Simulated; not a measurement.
# Cd4Tl4Sb4Be, a composed functional: a self-consistent calculation at fixed positions

Program: an electronic-structure code (development build), plane waves with its own PAW datasets. The cell is a crystal's, with a point defect. It was generated, and needn't be a real material.

## Input

Lengths are in Å, energies in eV and positions fractional. Keys for the starting density, mixing and convergence are left out.

```yaml
crystal:
  lattice:
    - [8.276154, -0.083727, 0.08163]
    - [-0.050019, 4.934115, -0.013131]
    - [0.084994, -0.022886, 8.56866]
  atoms:
    - { symbol: Cd, position: [0.856988, 0.742024, 0.389505] }
    - { symbol: Cd, position: [0.651252, 0.252171, 0.938548] }
    - { symbol: Cd, position: [0.327406, 0.729371, 0.08198] }
    - { symbol: Cd, position: [0.15689, 0.209329, 0.597251] }
    - { symbol: Tl, position: [0.518991, 0.739031, 0.665447] }
    - { symbol: Tl, position: [0.994013, 0.289331, 0.185035] }
    - { symbol: Tl, position: [0.001273, 0.7156, 0.834043] }
    - { symbol: Tl, position: [0.502493, 0.223244, 0.329014] }
    - { symbol: Sb, position: [0.705877, 0.760103, 0.09122] }
    - { symbol: Sb, position: [0.810832, 0.220514, 0.601084] }
    - { symbol: Sb, position: [0.239751, 0.71529, 0.401138] }
    - { symbol: Sb, position: [0.281185, 0.25568, 0.895229] }
    - { symbol: Be, position: [0.519912, 0.761891, 0.355928] }
kpoints:
  mp_grid: { grid: [2, 4, 2], shift: [0.0, 0.0, 0.0] }
magnetization:
  spin_polarized: false
scf:
  occupations: { method: cold, width: 0.0585 }
  lower_state_search: "off"
hamiltonian:
  pseudopotentials: { kind: paw }
  xc: { exchange: { rpbe: 0.44, slater: 0.56 }, correlation: lda }
basis:
  ecutwfc: 420
```

## Result

- Free energy: -103940.0410 eV per cell, -7995.3878 eV per atom (its zero depends on the PAW datasets)
- Energy extrapolated to zero smearing: -103940.0387 eV per cell
- Valence electrons: 194
- k-points at the start of the run: 12
- Spin: not polarised

Electrons near each atom are the smooth valence density's integral over a sphere (radii in Å: Cd 1.40, Tl 1.40, Sb 1.40, Be 1.31). The spheres may overlap, only waves up to 11 Å⁻¹ are summed, and the values aren't ionic charges.

| Atom | Electrons |
|---|---|
| Cd 1 | 18.73 |
| Cd 2 | 18.72 |
| Cd 3 | 18.75 |
| Cd 4 | 18.75 |
| Tl 5 | 11.26 |
| Tl 6 | 11.24 |
| Tl 7 | 11.23 |
| Tl 8 | 11.36 |
| Sb 9 | 13.17 |
| Sb 10 | 13.08 |
| Sb 11 | 13.20 |
| Sb 12 | 13.13 |
| Be 13 | 1.98 |

Long-wave Fourier components of the smooth valence density, as its integral over the cell times exp(-iG·r), in electrons:

| h k l | d, Å | Re | Im |
|---|---|---|---|
| 0 0 1 | 8.567 | 2.09 | -4.46 |
| 1 0 0 | 8.274 | 0.33 | -1.36 |
| 1 0 1 | 6.011 | -18.0 | 3.92 |
| 1 0 -1 | 5.894 | -25.4 | -0.66 |
| 0 1 0 | 4.933 | -2.54 | 1.73 |
| 0 1 -1 | 4.285 | -34.6 | -4.34 |
| 0 0 2 | 4.284 | 22.1 | 0.72 |
| 1 -1 0 | 4.275 | -2.24 | 5.03 |
| 0 1 1 | 4.266 | 21.6 | 4.08 |
| 1 1 0 | 4.200 | -1.47 | 0.89 |
| 2 0 0 | 4.137 | -25.6 | 1.47 |
| 1 -1 1 | 3.848 | -13.1 | 4.54 |
| 1 0 2 | 3.835 | -11.5 | -0.52 |
| 1 -1 -1 | 3.803 | -12.7 | -10.6 |

This state isn't known to be the ground state.
